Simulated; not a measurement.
# H8Ti4Ru4, PBE +U: a self-consistent calculation at fixed positions

Program: an electronic-structure code (development build), plane waves with its own PAW datasets. The cell is a known structure type with other elements put in, at an estimated volume. It was generated, and needn't be a real material.

## Input

Lengths are in Å, energies in eV and positions fractional. Keys for the starting density, mixing and convergence are left out.

```yaml
crystal:
  lattice:
    - [4.22954368, 4.77209929, 0.0]
    - [-0.59016891, 4.77209929, 2.90226919]
    - [4.81971259, 0.0, 2.90226919]
  atoms:
    - { symbol: H, position: [0.0, 0.0, 0.0], spin: 0.0 }
    - { symbol: H, position: [0.5, 0.5, 0.5], spin: 0.0 }
    - { symbol: Ti, position: [0.0025, 0.2285, 0.2715], spin: 1.0 }
    - { symbol: Ti, position: [0.5025, 0.7285, 0.7715], spin: 1.0 }
    - { symbol: Ti, position: [0.4975, 0.2715, 0.2285], spin: 1.0 }
    - { symbol: Ti, position: [0.9975, 0.7715, 0.7285], spin: 1.0 }
    - { symbol: H, position: [0.25, 0.75, 0.25], spin: 0.0 }
    - { symbol: H, position: [0.75, 0.25, 0.75], spin: 0.0 }
    - { symbol: H, position: [0.0, 0.5, 0.0], spin: 0.0 }
    - { symbol: H, position: [0.5, 0.0, 0.5], spin: 0.0 }
    - { symbol: H, position: [0.0, 0.5, 0.5], spin: 0.0 }
    - { symbol: H, position: [0.5, 0.0, 0.0], spin: 0.0 }
    - { symbol: Ru, position: [0.468, 0.268, 0.732], spin: 2.0 }
    - { symbol: Ru, position: [0.968, 0.768, 0.232], spin: 2.0 }
    - { symbol: Ru, position: [0.032, 0.232, 0.768], spin: 2.0 }
    - { symbol: Ru, position: [0.532, 0.732, 0.268], spin: 2.0 }
kpoints:
  mp_grid: { grid: [4, 4, 4], shift: [0.0, 0.0, 0.0] }
magnetization:
  spin_polarized: true
scf:
  occupations: { method: methfessel_paxton, width: 0.0126 }
hamiltonian:
  pseudopotentials: { kind: paw }
  xc: pbe
  hubbard:
    projectors: all-electron-ortho-atomic
    sites:
      - { species: Ru, l: d, u_eff: 3.03 }
      - { species: Ti, l: d, u_eff: 5.36 }
basis:
  ecutwfc: 420
```

## Result

- Free energy: -33616.5780 eV per cell, -2101.0361 eV per atom (its zero depends on the PAW datasets)
- Energy extrapolated to zero smearing: -33616.5781 eV per cell
- Valence electrons: 120
- k-points at the start of the run: 36 (the crystal's symmetry wasn't imposed)
- Spin: collinear
- Total spin moment of the cell: about 0.1 μB

Electrons near each atom are the smooth valence density's integral over a sphere (radii in Å: H 0.66, Ti 1.40, Ru 1.40). The spheres may overlap, only waves up to 11 Å⁻¹ are summed, and the values aren't ionic charges. The spin moments are the program's own, from other spheres that don't overlap.

| Atom | Electrons | Spin moment, μB |
|---|---|---|
| H 1 | 0.82 | 0.00 |
| H 2 | 0.82 | 0.00 |
| Ti 3 | 11.03 | -1.01 |
| Ti 4 | 11.03 | 1.01 |
| Ti 5 | 11.03 | -1.01 |
| Ti 6 | 11.03 | 1.01 |
| H 7 | 0.75 | 0.00 |
| H 8 | 0.75 | 0.00 |
| H 9 | 0.70 | 0.00 |
| H 10 | 0.70 | 0.00 |
| H 11 | 0.71 | 0.00 |
| H 12 | 0.71 | 0.00 |
| Ru 13 | 15.68 | 0.01 |
| Ru 14 | 15.68 | 0.01 |
| Ru 15 | 15.68 | 0.01 |
| Ru 16 | 15.68 | 0.01 |

Long-wave Fourier components of the smooth valence density, as its integral over the cell times exp(-iG·r), in electrons:

| h k l | d, Å | Re | Im |
|---|---|---|---|
| 1 0 1 | 4.783 | 10.5 | 0.00 |
| 0 1 -1 | 3.607 | -12.0 | 0.00 |
| 2 1 1 | 3.188 | 7.45 | 0.00 |
| 0 1 1 | 2.902 | 12.0 | 0.00 |
| 1 1 2 | 2.481 | 11.3 | 0.00 |
| 1 -1 0 | 2.481 | 11.3 | 0.00 |
| 1 0 -1 | 2.480 | -3.54 | 0.00 |
| 1 2 1 | 2.480 | -3.54 | 0.00 |
| 2 0 2 | 2.392 | -43.3 | 0.00 |
| 2 2 0 | 2.386 | -48.9 | 0.00 |
| 0 0 2 | 2.261 | -46.7 | 0.00 |
| 0 2 0 | 2.261 | -46.7 | 0.00 |
| 1 -1 2 | 2.252 | -23.4 | 0.00 |
| 1 2 -1 | 2.248 | 4.53 | 0.00 |

This state isn't known to be the ground state.
